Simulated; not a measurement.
# C2As2Cd2Se6, r2SCAN: a self-consistent calculation at fixed positions

Program: an electronic-structure code (development build), plane waves with its own PAW datasets. The cell is a slab in vacuum. It was generated, and needn't be a real material.

## Input

Lengths are in Å, energies in eV and positions fractional. Keys for the starting density, mixing and convergence are left out.

```yaml
crystal:
  lattice:
    - [9.189895, 0.0, 0.0]
    - [0.094065, -10.261317, 0.0]
    - [0.0, 0.0, 14.616143]
  atoms:
    - { symbol: C, position: [0.860883, 0.008515, 0.108152] }
    - { symbol: C, position: [0.862191, 0.499544, 0.099849] }
    - { symbol: As, position: [0.445603, 0.760799, 0.054683] }
    - { symbol: As, position: [0.293979, 0.247253, 0.145179] }
    - { symbol: Cd, position: [0.041385, 0.750751, 0.027654] }
    - { symbol: Cd, position: [0.682641, 0.258509, 0.181921] }
    - { symbol: Se, position: [0.792647, 0.755536, 0.064619] }
    - { symbol: Se, position: [0.957822, 0.263765, 0.142324] }
    - { symbol: Se, position: [0.143367, 0.949633, 0.075332] }
    - { symbol: Se, position: [0.583075, 0.453848, 0.126845] }
    - { symbol: Se, position: [0.570879, 0.047674, 0.132857] }
    - { symbol: Se, position: [0.142693, 0.542831, 0.084445] }
kpoints:
  mp_grid: { grid: [2, 2, 1], shift: [0.5, 0.0, 0.0] }
magnetization:
  spin_polarized: false
scf:
  occupations: { method: methfessel_paxton, width: 0.0265 }
  lower_state_search: "off"
hamiltonian:
  pseudopotentials: { kind: paw }
  xc: r2scan
basis:
  ecutwfc: 500
```

## Result

- Free energy: -59616.4067 eV per cell, -4968.0339 eV per atom (its zero depends on the PAW datasets)
- Energy extrapolated to zero smearing: -59616.4075 eV per cell
- Valence electrons: 174
- k-points at the start of the run: 2
- Spin: not polarised

Electrons near each atom are the smooth valence density's integral over a sphere (radii in Å: C 1.06, As 1.40, Cd 1.40, Se 1.40). The spheres may overlap, only waves up to 11 Å⁻¹ are summed, and the values aren't ionic charges.

| Atom | Electrons |
|---|---|
| C 1 | 2.86 |
| C 2 | 2.89 |
| As 3 | 13.31 |
| As 4 | 13.31 |
| Cd 5 | 18.99 |
| Cd 6 | 18.86 |
| Se 7 | 14.86 |
| Se 8 | 14.73 |
| Se 9 | 14.83 |
| Se 10 | 14.85 |
| Se 11 | 14.75 |
| Se 12 | 14.77 |

Long-wave Fourier components of the smooth valence density, as its integral over the cell times exp(-iG·r), in electrons:

| h k l | d, Å | Re | Im |
|---|---|---|---|
| 0 0 1 | 14.616 | 130 | -98.9 |
| 0 1 0 | 10.261 | -0.77 | -0.20 |
| 1 0 0 | 9.190 | 8.87 | 8.67 |
| 0 1 1 | 8.398 | -28.0 | 22.6 |
| 0 1 -1 | 8.398 | 28.1 | 19.5 |
| 1 0 1 | 7.780 | 27.8 | 4.78 |
| 1 0 -1 | 7.780 | 1.08 | -6.89 |
| 0 0 2 | 7.308 | 35.3 | -129 |
| 1 1 0 | 6.877 | 10.9 | 16.3 |
| 1 -1 0 | 6.815 | -15.3 | -20.5 |
| 1 1 1 | 6.223 | 10.4 | 4.67 |
| 1 1 -1 | 6.223 | -1.34 | 21.7 |
| 1 -1 1 | 6.176 | -14.7 | -4.13 |
| 1 -1 -1 | 6.176 | 0.86 | -28.9 |

This state isn't known to be the ground state.
